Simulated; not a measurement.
# CoSc3C4, PBE: a self-consistent calculation at fixed positions

Program: an electronic-structure code (development build), plane waves with its own PAW datasets. The cell is strained, with displaced atoms. It was generated, and needn't be a real material.

## Input

Lengths are in Å, energies in eV and positions fractional. Keys for the starting density, mixing and convergence are left out.

```yaml
crystal:
  lattice:
    - [-0.019114, 4.361461, 0.007389]
    - [3.319571, -0.014839, -0.017171]
    - [1.680555, 2.163179, -6.140697]
  atoms:
    - { symbol: Co, position: [0.006549, 0.51028, 0.999669] }
    - { symbol: Sc, position: [0.496826, 0.996893, 7.4e-05] }
    - { symbol: Sc, position: [0.799375, 0.805091, 0.380415] }
    - { symbol: Sc, position: [0.193339, 0.187789, 0.620823] }
    - { symbol: C, position: [0.459031, 0.618943, 0.750558] }
    - { symbol: C, position: [0.79144, 0.631745, 0.746306] }
    - { symbol: C, position: [0.538681, 0.371125, 0.251771] }
    - { symbol: C, position: [0.20508, 0.375337, 0.252609] }
kpoints:
  mp_grid: { grid: [5, 6, 3], shift: [0.0, 0.0, 0.5] }
magnetization:
  spin_polarized: false
scf:
  occupations: { method: fermi_dirac }
  lower_state_search: "off"
hamiltonian:
  pseudopotentials: { kind: paw }
  xc: pbe
basis:
  ecutwfc: 420
```

## Result

- Free energy: -12540.9174 eV per cell, -1567.6147 eV per atom (its zero depends on the PAW datasets)
- Energy extrapolated to zero smearing: -12540.8619 eV per cell
- Valence electrons: 66
- k-points at the start of the run: 46
- Spin: not polarised

Electrons near each atom are the smooth valence density's integral over a sphere (radii in Å: Co 1.39, Sc 1.40, C 1.06). The spheres may overlap, only waves up to 11 Å⁻¹ are summed, and the values aren't ionic charges.

| Atom | Electrons |
|---|---|
| Co 1 | 17.11 |
| Sc 2 | 10.01 |
| Sc 3 | 9.89 |
| Sc 4 | 9.89 |
| C 5 | 4.15 |
| C 6 | 4.11 |
| C 7 | 4.12 |
| C 8 | 4.10 |

Long-wave Fourier components of the smooth valence density, as its integral over the cell times exp(-iG·r), in electrons:

| h k l | d, Å | Re | Im |
|---|---|---|---|
| 0 0 1 | 6.136 | 11.3 | 0.08 |
| 1 0 0 | 4.114 | 7.45 | -0.66 |
| 1 0 1 | 4.105 | 8.67 | -0.68 |
| 0 1 1 | 3.212 | -8.29 | 1.02 |
| 0 1 0 | 3.196 | -8.48 | 1.05 |
| 0 0 2 | 3.068 | 10.4 | 0.08 |
| 1 0 -1 | 2.988 | -1.72 | -0.97 |
| 1 0 2 | 2.979 | -2.04 | -0.83 |
| 1 -1 0 | 2.653 | -1.84 | -0.25 |
| 1 1 1 | 2.630 | -1.98 | 1.51 |
| 0 1 2 | 2.590 | -10.2 | 0.66 |
| 0 1 -1 | 2.565 | -10.1 | 0.66 |
| 1 -1 -1 | 2.444 | -24.3 | -0.44 |
| 1 -1 1 | 2.426 | -23.6 | -0.02 |

This state isn't known to be the ground state.
